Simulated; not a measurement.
# Lu2Rh4, PBE: a self-consistent calculation at fixed positions

Program: an electronic-structure code (development build), plane waves with its own PAW datasets. The cell is strained, with displaced atoms. It was generated, and needn't be a real material.

## Input

Lengths are in Å, energies in eV and positions fractional. Keys for the starting density, mixing and convergence are left out.

```yaml
crystal:
  lattice:
    - [-0.006206, 3.811618, 3.82239]
    - [3.794738, 0.00357, 3.812614]
    - [3.806628, 3.813731, -0.00832]
  atoms:
    - { symbol: Lu, position: [0.02822, 0.038979, 0.943664] }
    - { symbol: Lu, position: [0.297045, 0.213243, 0.254999] }
    - { symbol: Rh, position: [0.552277, 0.620363, 0.691066] }
    - { symbol: Rh, position: [0.121017, 0.620072, 0.587188] }
    - { symbol: Rh, position: [0.583234, 0.619989, 0.140204] }
    - { symbol: Rh, position: [0.612245, 0.115707, 0.648476] }
kpoints:
  mp_grid: { grid: [4, 4, 4], shift: [0.5, 0.5, 0.0] }
magnetization:
  spin_polarized: false
scf:
  occupations: { method: fermi_dirac }
  lower_state_search: "off"
hamiltonian:
  pseudopotentials: { kind: paw }
  xc: pbe
basis:
  ecutwfc: 420
```

## Result

- Free energy: -55079.7700 eV per cell, -9179.9617 eV per atom (its zero depends on the PAW datasets)
- Energy extrapolated to zero smearing: -55079.6863 eV per cell
- Valence electrons: 118
- k-points at the start of the run: 32
- Spin: not polarised

Electrons near each atom are the smooth valence density's integral over a sphere (radii in Å: Lu 1.40, Rh 1.40). The spheres may overlap, only waves up to 11 Å⁻¹ are summed, and the values aren't ionic charges.

| Atom | Electrons |
|---|---|
| Lu 1 | 22.93 |
| Lu 2 | 22.92 |
| Rh 3 | 16.37 |
| Rh 4 | 16.31 |
| Rh 5 | 16.36 |
| Rh 6 | 16.30 |

Long-wave Fourier components of the smooth valence density, as the integral over the cell of the density times exp(-iG·r), in electrons:

| h k l | d, Å | Re | Im |
|---|---|---|---|
| 0 0 1 | 4.410 | 2.62 | 6.87 |
| 1 0 0 | 4.407 | -11.0 | -12.6 |
| 1 1 1 | 4.398 | 7.69 | -3.57 |
| 0 1 0 | 4.392 | 4.99 | -5.99 |
| 1 1 0 | 3.822 | 5.46 | -4.82 |
| 1 0 1 | 3.811 | -4.98 | 9.04 |
| 0 1 1 | 3.804 | 0.80 | -0.39 |
| 1 0 -1 | 2.702 | 26.3 | -4.10 |
| 2 1 1 | 2.699 | 31.1 | -13.0 |
| 0 1 -1 | 2.698 | 27.8 | -5.96 |
| 1 1 2 | 2.694 | 30.4 | 8.18 |
| 1 -1 0 | 2.690 | 28.6 | -0.93 |
| 1 2 1 | 2.690 | 30.3 | 1.04 |
| 1 1 -1 | 2.306 | 21.0 | -39.0 |

This state isn't known to be the ground state.
